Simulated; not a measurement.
# Lu2B4H8, r2SCAN: a self-consistent calculation at fixed positions

Program: an electronic-structure code (development build), plane waves with its own PAW datasets. The cell is a known structure type with other elements put in, at an estimated volume. It was generated, and needn't be a real material.

## Input

Lengths are in Å, energies in eV and positions fractional. Keys for the starting density, mixing and convergence are left out.

```yaml
crystal:
  lattice:
    - [0.0, 5.161011, 0.0]
    - [5.161011, 0.0, 0.0]
    - [2.580505, 2.580505, -5.17141]
  atoms:
    - { symbol: Lu, position: [0.0, 0.0, 0.0] }
    - { symbol: Lu, position: [0.75, 0.25, 0.5] }
    - { symbol: B, position: [0.2481, 0.2481, 0.5038] }
    - { symbol: B, position: [0.9981, 0.4981, 0.0038] }
    - { symbol: B, position: [0.5019, 0.0019, 0.9962] }
    - { symbol: B, position: [0.7519, 0.7519, 0.4962] }
    - { symbol: H, position: [0.3079, 0.46489, 0.3842] }
    - { symbol: H, position: [0.21489, 0.5579, 0.8842] }
    - { symbol: H, position: [0.3079, 0.15091, 0.3842] }
    - { symbol: H, position: [0.90091, 0.5579, 0.8842] }
    - { symbol: H, position: [0.4421, 0.09909, 0.1158] }
    - { symbol: H, position: [0.53511, 0.6921, 0.6158] }
    - { symbol: H, position: [0.4421, 0.78511, 0.1158] }
    - { symbol: H, position: [0.84909, 0.6921, 0.6158] }
kpoints:
  mp_grid: { grid: [4, 4, 4], shift: [0.0, 0.0, 0.5] }
magnetization:
  spin_polarized: false
scf:
  occupations: { method: methfessel_paxton, width: 0.0166 }
  lower_state_search: "off"
hamiltonian:
  pseudopotentials: { kind: paw }
  xc: r2scan
basis:
  ecutwfc: 500
```

## Result

- Free energy: -30231.0261 eV per cell, -2159.3590 eV per atom (its zero depends on the PAW datasets)
- Energy extrapolated to zero smearing: -30231.0260 eV per cell
- Valence electrons: 70
- k-points at the start of the run: 11
- Spin: not polarised

Electrons near each atom are the smooth valence density's integral over a sphere (radii in Å: Lu 1.40, B 1.15, H 0.66). The spheres may overlap, only waves up to 11 Å⁻¹ are summed, and the values aren't ionic charges.

| Atom | Electrons |
|---|---|
| Lu 1 | 22.88 |
| Lu 2 | 22.88 |
| B 3 | 3.52 |
| B 4 | 3.52 |
| B 5 | 3.52 |
| B 6 | 3.52 |
| H 7 | 0.94 |
| H 8 | 0.94 |
| H 9 | 0.94 |
| H 10 | 0.94 |
| H 11 | 0.94 |
| H 12 | 0.94 |
| H 13 | 0.94 |
| H 14 | 0.94 |

Long-wave Fourier components of the smooth valence density, as its integral over the cell times exp(-iG·r), in electrons:

| h k l | d, Å | Re | Im |
|---|---|---|---|
| 0 1 0 | 4.618 | 19.1 | -19.1 |
| 0 1 1 | 4.618 | 19.1 | 19.1 |
| 1 0 0 | 4.618 | 19.1 | 19.1 |
| 1 0 1 | 4.618 | 19.1 | -19.1 |
| 1 1 2 | 2.982 | 26.1 | 0.00 |
| 1 -1 1 | 2.982 | 26.1 | 0.00 |
| 1 -1 -1 | 2.982 | 26.1 | 0.00 |
| 1 1 0 | 2.982 | 26.1 | 0.00 |
| 0 1 2 | 2.867 | 18.0 | -18.0 |
| 0 1 -1 | 2.867 | 18.0 | 18.0 |
| 1 0 2 | 2.867 | 18.0 | 18.0 |
| 1 0 -1 | 2.867 | 18.0 | -18.0 |
| 0 0 2 | 2.586 | 36.2 | 0.00 |
| 0 2 1 | 2.580 | 37.5 | 0.00 |

This state isn't known to be the ground state.
